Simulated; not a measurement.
# O4Mo2, PBE with spin-orbit coupling: a self-consistent calculation at fixed positions

Program: an electronic-structure code (development build), plane waves with its own PAW datasets. The cell is strained, with displaced atoms. It was generated, and needn't be a real material.

## Input

Lengths are in Å, energies in eV and positions fractional. Keys for the starting density, mixing and convergence are left out.

```yaml
crystal:
  lattice:
    - [4.919683, -0.16663, -0.031159]
    - [-0.16663, 4.882397, -0.036977]
    - [-0.018086, -0.021463, 2.855516]
  atoms:
    - { symbol: O, position: [0.277312, 0.306251, 0.026941] }
    - { symbol: O, position: [0.203209, 0.779738, 0.441687] }
    - { symbol: O, position: [0.689701, 0.698902, 0.013009] }
    - { symbol: O, position: [0.79288, 0.182607, 0.461207] }
    - { symbol: Mo, position: [0.996951, 0.964032, 0.027369], spin: 2, spin_axis: [0.99941, -0.03385, -0.00633] }
    - { symbol: Mo, position: [0.495366, 0.503378, 0.496137], spin: 2, spin_axis: [0.99941, -0.03385, -0.00633] }
kpoints:
  mp_grid: { grid: [4, 4, 6], shift: [0.0, 0.0, 0.0] }
magnetization:
  noncollinear: true
  spin_orbit: true
scf:
  occupations: { method: gaussian, width: 0.0169 }
hamiltonian:
  pseudopotentials: { kind: paw_fr }
  xc: pbe
basis:
  ecutwfc: 420
```

## Result

- Free energy: -12184.1230 eV per cell, -2030.6872 eV per atom (its zero depends on the PAW datasets)
- Energy extrapolated to zero smearing: -12184.1229 eV per cell
- Valence electrons: 52
- k-points at the start of the run: 96
- Spin: spinor wavefunctions
- Total spin moment of the cell: about (0.0, 0.2, 0.1) μB

Electrons near each atom are the smooth valence density's integral over a sphere (radii in Å: O 0.95, Mo 1.40). The spheres may overlap, only waves up to 11 Å⁻¹ are summed, and the values aren't ionic charges. The spin moments are the program's own, under a smooth weight round each atom that overlaps its neighbours', so an atom can show some of a neighbour's spin and they needn't add up to the total.

| Atom | Electrons | Spin moment (x, y, z), μB |
|---|---|---|
| O 1 | 5.77 | 0.01, -0.01, 0.01 |
| O 2 | 5.80 | 0.00, 0.03, 0.00 |
| O 3 | 5.89 | 0.01, 0.01, 0.01 |
| O 4 | 5.67 | -0.01, 0.04, 0.00 |
| Mo 5 | 13.38 | -0.04, 0.22, -0.01 |
| Mo 6 | 13.34 | 0.05, -0.10, 0.04 |

Long-wave Fourier components of the smooth valence density, as the integral over the cell of the density times exp(-iG·r), in electrons:

| h k l | d, Å | Re | Im |
|---|---|---|---|
| 1 0 0 | 4.911 | 0.09 | -0.36 |
| 0 1 0 | 4.873 | -0.61 | 2.98 |
| 1 -1 0 | 3.583 | 19.1 | 0.70 |
| 1 1 0 | 3.347 | 18.1 | 2.69 |
| 0 0 1 | 2.855 | 0.20 | -5.14 |
| 1 0 -1 | 2.483 | 8.76 | 1.31 |
| 0 1 -1 | 2.481 | 6.78 | 2.36 |
| 2 0 0 | 2.455 | -0.66 | -0.90 |
| 1 0 1 | 2.454 | 7.12 | -1.32 |
| 0 1 1 | 2.447 | 7.50 | -0.03 |
| 0 2 0 | 2.437 | -0.53 | 1.12 |
| 2 -1 0 | 2.255 | -6.89 | -1.24 |
| 1 -2 0 | 2.244 | -8.50 | -1.85 |
| 1 -1 1 | 2.235 | 11.9 | -1.32 |

This state isn't known to be the ground state.
